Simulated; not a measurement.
# BeOs, r2SCAN: a self-consistent calculation at fixed positions

Program: an electronic-structure code (development build), plane waves with its own PAW datasets. The cell is a known structure type with other elements put in, then strained and with its atoms displaced. It was generated, and needn't be a real material.

## Input

Lengths are in Å, energies in eV and positions fractional. Keys for the starting density, mixing and convergence are left out.

```yaml
crystal:
  lattice:
    - [2.746824, -0.024799, -0.024251]
    - [-0.024799, 2.771862, -0.02191]
    - [-0.024251, -0.02191, 2.802028]
  atoms:
    - { symbol: Be, position: [0.996526, 0.011589, 0.002035] }
    - { symbol: Os, position: [0.475666, 0.503206, 0.488075] }
kpoints:
  mp_grid: { grid: [7, 6, 6], shift: [0.5, 0.0, 0.0] }
magnetization:
  spin_polarized: false
scf:
  occupations: { method: fermi_dirac, width: 0.039 }
  lower_state_search: "off"
hamiltonian:
  pseudopotentials: { kind: paw }
  xc: r2scan
basis:
  ecutwfc: 500
```

## Result

- Free energy: -11490.8503 eV per cell, -5745.4252 eV per atom (its zero depends on the PAW datasets)
- Energy extrapolated to zero smearing: -11490.8446 eV per cell
- Valence electrons: 18
- k-points at the start of the run: 128
- Spin: not polarised

Electrons near each atom are the smooth valence density's integral over a sphere (radii in Å: Be 1.31, Os 1.40). The spheres may overlap, only waves up to 11 Å⁻¹ are summed, and the values aren't ionic charges.

| Atom | Electrons |
|---|---|
| Be 1 | 2.82 |
| Os 2 | 15.18 |

Long-wave Fourier components of the smooth valence density, as its integral over the cell times exp(-iG·r), in electrons:

| h k l | d, Å | Re | Im |
|---|---|---|---|
| 0 0 1 | 2.801 | -7.89 | -0.65 |
| 0 1 0 | 2.771 | -7.82 | 0.12 |
| 1 0 0 | 2.746 | -7.67 | -1.27 |
| 0 1 -1 | 1.986 | 5.04 | -0.48 |
| 1 0 -1 | 1.979 | 5.03 | 0.39 |
| 1 -1 0 | 1.969 | 4.91 | 0.85 |
| 0 1 1 | 1.955 | 4.87 | 0.25 |
| 1 0 1 | 1.944 | 4.71 | 1.07 |
| 1 1 0 | 1.933 | 4.73 | 0.62 |
| 1 -1 -1 | 1.612 | -3.23 | -0.32 |
| 1 -1 1 | 1.610 | -3.14 | -0.79 |
| 1 1 -1 | 1.609 | -3.23 | -0.18 |
| 1 1 1 | 1.574 | -3.00 | -0.61 |
| 0 0 2 | 1.401 | 1.97 | 0.30 |

This state isn't known to be the ground state.
